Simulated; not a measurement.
# F6Cs2Cu, PBE: a self-consistent calculation at fixed positions

Program: an electronic-structure code (development build), plane waves with its own PAW datasets. The cell is strained, with displaced atoms. It was generated, and needn't be a real material.

## Input

Lengths are in Å, energies in eV and positions fractional. Keys for the starting density, mixing and convergence are left out.

```yaml
crystal:
  lattice:
    - [-3.12866, 3.129018, 4.495021]
    - [3.132231, -3.126336, 4.495651]
    - [3.172912, 3.170588, -4.493124]
  atoms:
    - { symbol: F, position: [0.205817, 0.198106, 0.998646] }
    - { symbol: F, position: [0.795982, 0.796375, 0.993632] }
    - { symbol: F, position: [0.202109, 0.204312, 0.404048] }
    - { symbol: F, position: [0.201302, 0.80848, 0.004059] }
    - { symbol: F, position: [0.802784, 0.801276, 0.601999] }
    - { symbol: F, position: [0.80518, 0.195963, 0.996925] }
    - { symbol: Cs, position: [0.747624, 0.249547, 0.493952] }
    - { symbol: Cs, position: [0.248141, 0.745056, 0.488624] }
    - { symbol: Cu, position: [0.993124, 0.002924, 0.99463] }
kpoints:
  mp_grid: { grid: [4, 4, 4], shift: [0.5, 0.5, 0.5] }
magnetization:
  spin_polarized: false
scf:
  occupations: { method: fermi_dirac }
  lower_state_search: "off"
hamiltonian:
  pseudopotentials: { kind: paw }
  xc: pbe
basis:
  ecutwfc: 420
```

## Result

- Free energy: -22817.7474 eV per cell, -2535.3053 eV per atom (its zero depends on the PAW datasets)
- Energy extrapolated to zero smearing: -22817.6437 eV per cell
- Valence electrons: 79
- k-points at the start of the run: 32
- Spin: not polarised

Electrons near each atom are the smooth valence density's integral over a sphere (radii in Å: F 0.96, Cs 1.40, Cu 1.40). The spheres may overlap, only waves up to 11 Å⁻¹ are summed, and the values aren't ionic charges.

| Atom | Electrons |
|---|---|
| F 1 | 6.66 |
| F 2 | 6.67 |
| F 3 | 6.65 |
| F 4 | 6.67 |
| F 5 | 6.69 |
| F 6 | 6.73 |
| Cs 7 | 6.67 |
| Cs 8 | 6.67 |
| Cu 9 | 21.15 |

Long-wave Fourier components of the smooth valence density, as its integral over the cell times exp(-iG·r), in electrons:

| h k l | d, Å | Re | Im |
|---|---|---|---|
| 0 1 0 | 5.164 | 29.0 | -0.37 |
| 1 0 0 | 5.160 | 28.6 | 0.52 |
| 1 0 -1 | 5.160 | 29.2 | -0.03 |
| 0 1 -1 | 5.157 | 29.2 | -0.91 |
| 1 1 -1 | 4.495 | 20.5 | -0.33 |
| 0 0 1 | 4.488 | 20.7 | 0.43 |
| 1 -1 0 | 4.425 | 21.2 | 0.83 |
| 1 1 0 | 3.178 | 13.9 | 0.37 |
| 1 1 -2 | 3.174 | 14.1 | -1.17 |
| 0 2 -1 | 3.154 | 14.5 | -1.22 |
| 2 0 -1 | 3.153 | 14.2 | 1.11 |
| 1 -1 -1 | 3.152 | 14.5 | -0.68 |
| 1 -1 1 | 3.150 | 14.3 | 1.96 |
| 1 2 -1 | 2.708 | 12.0 | -0.67 |

This state isn't known to be the ground state.
